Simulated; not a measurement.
# Pd2Eu, a composed functional: a self-consistent calculation at fixed positions

Program: an electronic-structure code (development build), plane waves with its own PAW datasets. The cell is strained, with displaced atoms. It was generated, and needn't be a real material.

## Input

Lengths are in Å, energies in eV and positions fractional. Keys for the starting density, mixing and convergence are left out.

```yaml
crystal:
  lattice:
    - [0.118262, 4.150796, 0.102661]
    - [4.261565, 0.118262, -0.025944]
    - [2.22014, 2.014926, -4.835911]
  atoms:
    - { symbol: Pd, position: [0.78655, 0.270257, 0.485777] }
    - { symbol: Pd, position: [0.259728, 0.747051, 0.511666] }
    - { symbol: Eu, position: [0.996417, 0.989318, 0.990236] }
kpoints:
  mp_grid: { grid: [5, 5, 4], shift: [0.5, 0.0, 0.5] }
magnetization:
  spin_polarized: false
scf:
  occupations: { method: gaussian, width: 0.0144 }
  lower_state_search: "off"
hamiltonian:
  pseudopotentials: { kind: paw }
  xc: { exchange: { rpw86: 0.77, b88: 0.23 }, correlation: pbe }
basis:
  ecutwfc: 420
```

## Result

- Free energy: -22838.6067 eV per cell, -7612.8689 eV per atom (its zero depends on the PAW datasets)
- Energy extrapolated to zero smearing: -22838.6055 eV per cell
- Valence electrons: 53
- k-points at the start of the run: 50
- Spin: not polarised

Electrons near each atom are the smooth valence density's integral over a sphere (radii in Å: Pd 1.40, Eu 1.40). The spheres may overlap, only waves up to 11 Å⁻¹ are summed, and the values aren't ionic charges.

| Atom | Electrons |
|---|---|
| Pd 1 | 17.10 |
| Pd 2 | 17.09 |
| Eu 3 | 14.62 |

Long-wave Fourier components of the smooth valence density, as its integral over the cell times exp(-iG·r), in electrons:

| h k l | d, Å | Re | Im |
|---|---|---|---|
| 0 0 1 | 4.870 | -17.3 | 0.57 |
| 0 1 1 | 3.921 | 11.3 | 1.50 |
| 1 0 0 | 3.882 | 13.9 | -0.08 |
| 0 1 0 | 3.880 | 9.56 | 0.88 |
| 1 0 1 | 3.745 | 11.2 | 0.96 |
| 1 1 1 | 3.056 | -13.4 | 5.99 |
| 1 -1 0 | 2.888 | -13.1 | 1.63 |
| 1 1 0 | 2.620 | 28.4 | -3.27 |
| 1 0 -1 | 2.619 | 5.07 | 0.18 |
| 0 1 2 | 2.599 | 10.0 | 1.50 |
| 0 1 -1 | 2.563 | 11.3 | -0.15 |
| 1 1 2 | 2.558 | 27.9 | -1.94 |
| 1 -1 -1 | 2.534 | 27.9 | -2.82 |
| 1 0 2 | 2.495 | 6.39 | 1.35 |

A later search on this cell and these settings reached a state 3.6 meV per atom lower, so the state above isn't the ground state.
